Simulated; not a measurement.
# MnN2I2, PBEsol: a self-consistent calculation at fixed positions

Program: an electronic-structure code (development build), plane waves with its own PAW datasets. The cell is a known structure type with other elements put in, at an estimated volume. It was generated, and needn't be a real material.

## Input

Lengths are in Å, energies in eV and positions fractional. Keys for the starting density, mixing and convergence are left out.

```yaml
crystal:
  lattice:
    - [4.42553079, 4.48546665, 0.0]
    - [4.42553079, -4.48546665, 0.0]
    - [0.0, 0.0, -4.28514064]
  atoms:
    - { symbol: Mn, position: [0.0, 0.0, 0.0] }
    - { symbol: "N", position: [0.25, 0.75, 0.0] }
    - { symbol: "N", position: [0.75, 0.25, 0.0] }
    - { symbol: I, position: [0.226, 0.226, 0.5] }
    - { symbol: I, position: [0.774, 0.774, 0.5] }
kpoints:
  mp_grid: { grid: [3, 3, 4], shift: [0.0, 0.0, 0.0] }
magnetization:
  spin_polarized: false
scf:
  occupations: { method: methfessel_paxton, width: 0.0688 }
  lower_state_search: "off"
hamiltonian:
  pseudopotentials: { kind: paw }
  xc: pbesol
basis:
  ecutwfc: 420
```

## Result

- Free energy: -19478.1714 eV per cell, -3895.6343 eV per atom (its zero depends on the PAW datasets)
- Energy extrapolated to zero smearing: -19478.1721 eV per cell
- Valence electrons: 59
- k-points at the start of the run: 12
- Spin: not polarised

Electrons near each atom are the smooth valence density's integral over a sphere (radii in Å: Mn 1.40, N 1.02, I 1.40). The spheres may overlap, only waves up to 11 Å⁻¹ are summed, and the values aren't ionic charges.

| Atom | Electrons |
|---|---|
| Mn 1 | 13.96 |
| N 2 | 4.12 |
| N 3 | 4.12 |
| I 4 | 14.90 |
| I 5 | 14.90 |

Long-wave Fourier components of the smooth valence density, as its integral over the cell times exp(-iG·r), in electrons:

| h k l | d, Å | Re | Im |
|---|---|---|---|
| 0 1 0 | 6.301 | 17.9 | 0.00 |
| 1 0 0 | 6.301 | 17.9 | 0.00 |
| 1 -1 0 | 4.486 | 30.1 | 0.00 |
| 1 1 0 | 4.426 | -4.28 | 0.00 |
| 0 0 1 | 4.285 | -5.36 | 0.00 |
| 0 1 1 | 3.543 | 7.74 | 0.00 |
| 0 1 -1 | 3.543 | 7.74 | 0.00 |
| 1 0 1 | 3.543 | 7.74 | 0.00 |
| 1 0 -1 | 3.543 | 7.74 | 0.00 |
| 0 2 0 | 3.150 | -15.9 | 0.00 |
| 2 0 0 | 3.150 | -15.9 | 0.00 |
| 1 -1 1 | 3.099 | -16.7 | 0.00 |
| 1 -1 -1 | 3.099 | -16.7 | 0.00 |
| 1 1 1 | 3.079 | 36.7 | 0.00 |

This state isn't known to be the ground state.
